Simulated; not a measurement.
# S8Pd2P2K2, r2SCAN: a self-consistent calculation at fixed positions

Program: an electronic-structure code (development build), plane waves with its own PAW datasets. The cell is a known structure type with other elements put in, then strained and with its atoms displaced. It was generated, and needn't be a real material.

## Input

Lengths are in Å, energies in eV and positions fractional. Keys for the starting density, mixing and convergence are left out.

```yaml
crystal:
  lattice:
    - [0.005092, 7.658991, 0.037845]
    - [7.667262, 0.005092, -0.092259]
    - [3.913386, 3.80037, -6.625135]
  atoms:
    - { symbol: S, position: [0.282803, 0.51292, 0.717575] }
    - { symbol: S, position: [0.455631, 0.9779, 0.750536] }
    - { symbol: S, position: [0.986517, 0.824845, 0.696376] }
    - { symbol: S, position: [0.785904, 0.303837, 0.741923] }
    - { symbol: S, position: [0.161322, 0.682803, 0.292939] }
    - { symbol: S, position: [0.002515, 0.212838, 0.263542] }
    - { symbol: S, position: [0.4838, 0.010688, 0.297377] }
    - { symbol: S, position: [0.731612, 0.493462, 0.296992] }
    - { symbol: Pd, position: [0.977021, 0.483629, 0.013054] }
    - { symbol: Pd, position: [0.499512, 0.984537, 0.991297] }
    - { symbol: P, position: [0.211046, 0.726091, 0.523398] }
    - { symbol: P, position: [0.73517, 0.251672, 0.509865] }
    - { symbol: K, position: [0.270202, 0.215145, 0.509679] }
    - { symbol: K, position: [0.75066, 0.766935, 0.47531] }
kpoints:
  mp_grid: { grid: [3, 3, 3], shift: [0.5, 0.5, 0.5] }
magnetization:
  spin_polarized: false
scf:
  occupations: { method: gaussian, width: 0.0149 }
  lower_state_search: "off"
hamiltonian:
  pseudopotentials: { kind: paw }
  xc: r2scan
basis:
  ecutwfc: 500
```

## Result

- Free energy: -25827.3495 eV per cell, -1844.8107 eV per atom (its zero depends on the PAW datasets)
- Energy extrapolated to zero smearing: -25827.3495 eV per cell
- Valence electrons: 112
- k-points at the start of the run: 14
- Spin: not polarised

Electrons near each atom are the smooth valence density's integral over a sphere (radii in Å: S 1.32, Pd 1.40, P 1.39, K 1.40). The spheres may overlap, only waves up to 11 Å⁻¹ are summed, and the values aren't ionic charges.

| Atom | Electrons |
|---|---|
| S 1 | 5.45 |
| S 2 | 5.30 |
| S 3 | 5.32 |
| S 4 | 5.11 |
| S 5 | 5.14 |
| S 6 | 5.26 |
| S 7 | 5.21 |
| S 8 | 5.62 |
| Pd 9 | 17.26 |
| Pd 10 | 17.15 |
| P 11 | 4.93 |
| P 12 | 4.89 |
| K 13 | 7.87 |
| K 14 | 7.85 |

Long-wave Fourier components of the smooth valence density, as its integral over the cell times exp(-iG·r), in electrons:

| h k l | d, Å | Re | Im |
|---|---|---|---|
| 0 1 1 | 6.697 | -1.51 | 1.37 |
| 1 0 0 | 6.652 | 1.81 | 1.55 |
| 0 0 1 | 6.596 | 1.75 | -0.14 |
| 1 0 1 | 6.596 | 2.19 | -1.76 |
| 0 1 0 | 6.561 | 1.67 | 0.00 |
| 1 1 1 | 5.422 | -33.1 | -3.87 |
| 1 -1 0 | 5.414 | -37.8 | -3.60 |
| 1 -1 -1 | 4.234 | -33.2 | 4.21 |
| 1 1 2 | 4.209 | -32.4 | -5.80 |
| 1 1 0 | 4.168 | -33.3 | -4.35 |
| 1 -1 1 | 4.137 | -34.0 | 4.40 |
| 0 1 2 | 3.854 | 0.10 | 4.56 |
| 0 2 1 | 3.833 | 32.5 | 7.58 |
| 1 0 -1 | 3.830 | -2.93 | 5.59 |

This state isn't known to be the ground state.
